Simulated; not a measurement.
# O6Tl2B2, PBE: a self-consistent calculation at fixed positions

Program: an electronic-structure code (development build), plane waves with its own PAW datasets. The cell is a known structure type with other elements put in, then strained and with its atoms displaced. It was generated, and needn't be a real material.

## Input

Lengths are in Å, energies in eV and positions fractional. Keys for the starting density, mixing and convergence are left out.

```yaml
crystal:
  lattice:
    - [2.660765, 4.631465, -0.01582]
    - [-2.626092, 4.611446, -0.036472]
    - [0.010468, -3.113165, 5.613523]
  atoms:
    - { symbol: O, position: [0.956673, 0.234803, 0.739014] }
    - { symbol: O, position: [0.551135, 0.935473, 0.758763] }
    - { symbol: O, position: [0.280165, 0.551545, 0.767251] }
    - { symbol: O, position: [0.079985, 0.749588, 0.283214] }
    - { symbol: O, position: [0.42694, 0.071472, 0.241851] }
    - { symbol: O, position: [0.764154, 0.467168, 0.258784] }
    - { symbol: Tl, position: [0.023524, 0.993551, 0.014231] }
    - { symbol: Tl, position: [0.512179, 0.539046, 0.502476] }
    - { symbol: B, position: [0.224574, 0.254832, 0.732849] }
    - { symbol: B, position: [0.736243, 0.783986, 0.273547] }
kpoints:
  mp_grid: { grid: [4, 4, 3], shift: [0.0, 0.0, 0.5] }
magnetization:
  spin_polarized: false
scf:
  occupations: { method: methfessel_paxton, width: 0.1989 }
  lower_state_search: "off"
hamiltonian:
  pseudopotentials: { kind: paw }
  xc: pbe
basis:
  ecutwfc: 420
```

## Result

- Free energy: -26599.6884 eV per cell, -2659.9688 eV per atom (its zero depends on the PAW datasets)
- Energy extrapolated to zero smearing: -26599.6944 eV per cell
- Valence electrons: 68
- k-points at the start of the run: 26
- Spin: not polarised

Electrons near each atom are the smooth valence density's integral over a sphere (radii in Å: O 0.95, Tl 1.40, B 1.15). The spheres may overlap, only waves up to 11 Å⁻¹ are summed, and the values aren't ionic charges.

| Atom | Electrons |
|---|---|
| O 1 | 5.65 |
| O 2 | 5.59 |
| O 3 | 5.56 |
| O 4 | 5.58 |
| O 5 | 5.62 |
| O 6 | 5.63 |
| Tl 7 | 11.09 |
| Tl 8 | 11.25 |
| B 9 | 3.11 |
| B 10 | 3.02 |

Long-wave Fourier components of the smooth valence density, as its integral over the cell times exp(-iG·r), in electrons:

| h k l | d, Å | Re | Im |
|---|---|---|---|
| 0 0 1 | 5.596 | -1.22 | -0.63 |
| 1 1 -1 | 4.468 | -0.59 | 1.38 |
| 1 0 0 | 4.441 | -0.49 | -2.40 |
| 0 1 0 | 4.399 | 0.45 | 3.00 |
| 0 1 -1 | 4.038 | 11.0 | -1.80 |
| 1 0 -1 | 4.035 | 9.87 | -0.77 |
| 1 1 0 | 4.029 | 10.9 | -5.08 |
| 1 1 -2 | 3.125 | 21.4 | -0.96 |
| 1 0 1 | 3.103 | 16.6 | -3.48 |
| 0 1 1 | 3.073 | 18.9 | -2.16 |
| 0 0 2 | 2.798 | -14.1 | 1.29 |
| 0 1 -2 | 2.723 | 3.04 | 4.01 |
| 1 0 -2 | 2.711 | 0.03 | 0.90 |
| 1 1 1 | 2.701 | -0.07 | 2.04 |

This state isn't known to be the ground state.
